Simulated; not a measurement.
# Ho2Au2Ge2, PBE: a self-consistent calculation at fixed positions

Program: an electronic-structure code (development build), plane waves with its own PAW datasets. The cell matches entry 1510163 of the Crystallography Open Database, at 1.044 times its volume per atom.

## Input

Lengths are in Å, energies in eV and positions fractional. Keys for the starting density, mixing and convergence are left out.

```yaml
crystal:
  lattice:
    - [4.464331, 0.0, 0.0]
    - [-2.232166, 3.866226, 0.0]
    - [0.0, 0.0, 7.336678]
  atoms:
    - { symbol: Ho, position: [0.0, 0.0, 0.9628] }
    - { symbol: Ho, position: [0.0, 0.0, 0.4628] }
    - { symbol: Au, position: [0.3333, 0.6667, 0.25] }
    - { symbol: Au, position: [0.6666, 0.3333, 0.75] }
    - { symbol: Ge, position: [0.3333, 0.6667, 0.6705] }
    - { symbol: Ge, position: [0.6666, 0.3333, 0.1705] }
kpoints:
  mp_grid: { grid: [5, 5, 3], shift: [0.0, 0.0, 0.5] }
magnetization:
  spin_polarized: false
scf:
  occupations: { method: gaussian, width: 0.0471 }
  lower_state_search: "off"
hamiltonian:
  pseudopotentials: { kind: paw }
  xc: pbe
basis:
  ecutwfc: 420
```

## Result

- Free energy: -57526.3320 eV per cell, -9587.7220 eV per atom (its zero depends on the PAW datasets)
- Energy extrapolated to zero smearing: -57526.2834 eV per cell
- Valence electrons: 108
- k-points at the start of the run: 24
- Spin: not polarised

Electrons near each atom are the smooth valence density's integral over a sphere (radii in Å: Ho 1.40, Au 1.40, Ge 1.40). The spheres may overlap, only waves up to 11 Å⁻¹ are summed, and the values aren't ionic charges.

| Atom | Electrons |
|---|---|
| Ho 1 | 18.96 |
| Ho 2 | 18.96 |
| Au 3 | 18.01 |
| Au 4 | 18.01 |
| Ge 5 | 13.02 |
| Ge 6 | 13.02 |

Long-wave Fourier components of the smooth valence density, as its integral over the cell times exp(-iG·r), in electrons:

| h k l | d, Å | Re | Im |
|---|---|---|---|
| 0 1 0 | 3.866 | 6.37 | 0.00 |
| 1 0 0 | 3.866 | 6.36 | -0.01 |
| 1 -1 0 | 3.866 | 6.36 | -0.01 |
| 0 0 2 | 3.668 | -11.4 | -4.24 |
| 0 1 1 | 3.420 | 6.74 | -8.65 |
| 0 1 -1 | 3.420 | -6.74 | -8.65 |
| 1 0 1 | 3.420 | -6.74 | 8.64 |
| 1 0 -1 | 3.420 | 6.74 | 8.65 |
| 1 -1 1 | 3.420 | 6.74 | -8.64 |
| 1 -1 -1 | 3.420 | -6.74 | -8.65 |
| 0 1 2 | 2.661 | 37.4 | 18.8 |
| 0 1 -2 | 2.661 | 37.4 | -18.8 |
| 1 0 2 | 2.661 | 37.4 | 18.8 |
| 1 0 -2 | 2.661 | 37.4 | -18.8 |

This state isn't known to be the ground state.
